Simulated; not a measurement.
# TbCl3, a composed functional: a self-consistent calculation at fixed positions

Program: an electronic-structure code (development build), plane waves with its own PAW datasets. The system is an isolated atom, molecule or cluster in a periodic box.

## Input

Lengths are in Å, energies in eV and positions fractional. Keys for the starting density, mixing and convergence are left out.

```yaml
crystal:
  lattice:
    - [12.478424, 0.0, 0.0]
    - [0.0, 12.478424, 0.0]
    - [0.0, 0.0, 12.478424]
  atoms:
    - { symbol: Tb, position: [0.5, 0.5, 0.5] }
    - { symbol: Cl, position: [0.710948692, 0.5, 0.586661269] }
    - { symbol: Cl, position: [0.394525654, 0.682686926, 0.586661269] }
    - { symbol: Cl, position: [0.394525654, 0.317313074, 0.586661269] }
kpoints:
  mp_grid: { grid: [1, 1, 1], shift: [0.0, 0.0, 0.0] }
magnetization:
  spin_polarized: false
scf:
  occupations: { method: gaussian, width: 0.1928 }
hamiltonian:
  pseudopotentials: { kind: paw }
  xc: { exchange: r2scan, correlation: pbesol }
basis:
  ecutwfc: 500
```

## Result

- Free energy: -13227.9418 eV per cell, -3306.9854 eV per atom (its zero depends on the PAW datasets)
- Energy extrapolated to zero smearing: -13227.9327 eV per cell
- Valence electrons: 40
- k-points at the start of the run: 1 (the crystal's symmetry wasn't imposed)
- Spin: not polarised

Electrons near each atom are the smooth valence density's integral over a sphere (radii in Å: Tb 1.40, Cl 1.28). The spheres may overlap, only waves up to 11 Å⁻¹ are summed, and the values aren't ionic charges.

| Atom | Electrons |
|---|---|
| Tb 1 | 16.45 |
| Cl 2 | 6.14 |
| Cl 3 | 6.14 |
| Cl 4 | 6.14 |

Long-wave Fourier components of the smooth valence density, as its integral over the cell times exp(-iG·r), in electrons:

| h k l | d, Å | Re | Im |
|---|---|---|---|
| 0 0 1 | 12.478 | -35.5 | 11.1 |
| 0 1 0 | 12.478 | -30.2 | 0.00 |
| 1 0 0 | 12.478 | -30.2 | -1.82 |
| 0 1 1 | 8.824 | 27.4 | -6.55 |
| 0 1 -1 | 8.824 | 27.4 | 6.55 |
| 1 0 1 | 8.824 | 28.3 | -5.05 |
| 1 0 -1 | 8.824 | 26.5 | 8.04 |
| 1 1 0 | 8.824 | 22.8 | -3.12 |
| 1 -1 0 | 8.824 | 22.8 | -3.12 |
| 1 1 1 | 7.204 | -19.8 | 5.73 |
| 1 1 -1 | 7.204 | -22.8 | -0.60 |
| 1 -1 1 | 7.204 | -19.8 | 5.73 |
| 1 -1 -1 | 7.204 | -22.8 | -0.60 |
| 0 0 2 | 6.239 | 24.8 | -16.6 |

This state isn't known to be the ground state.
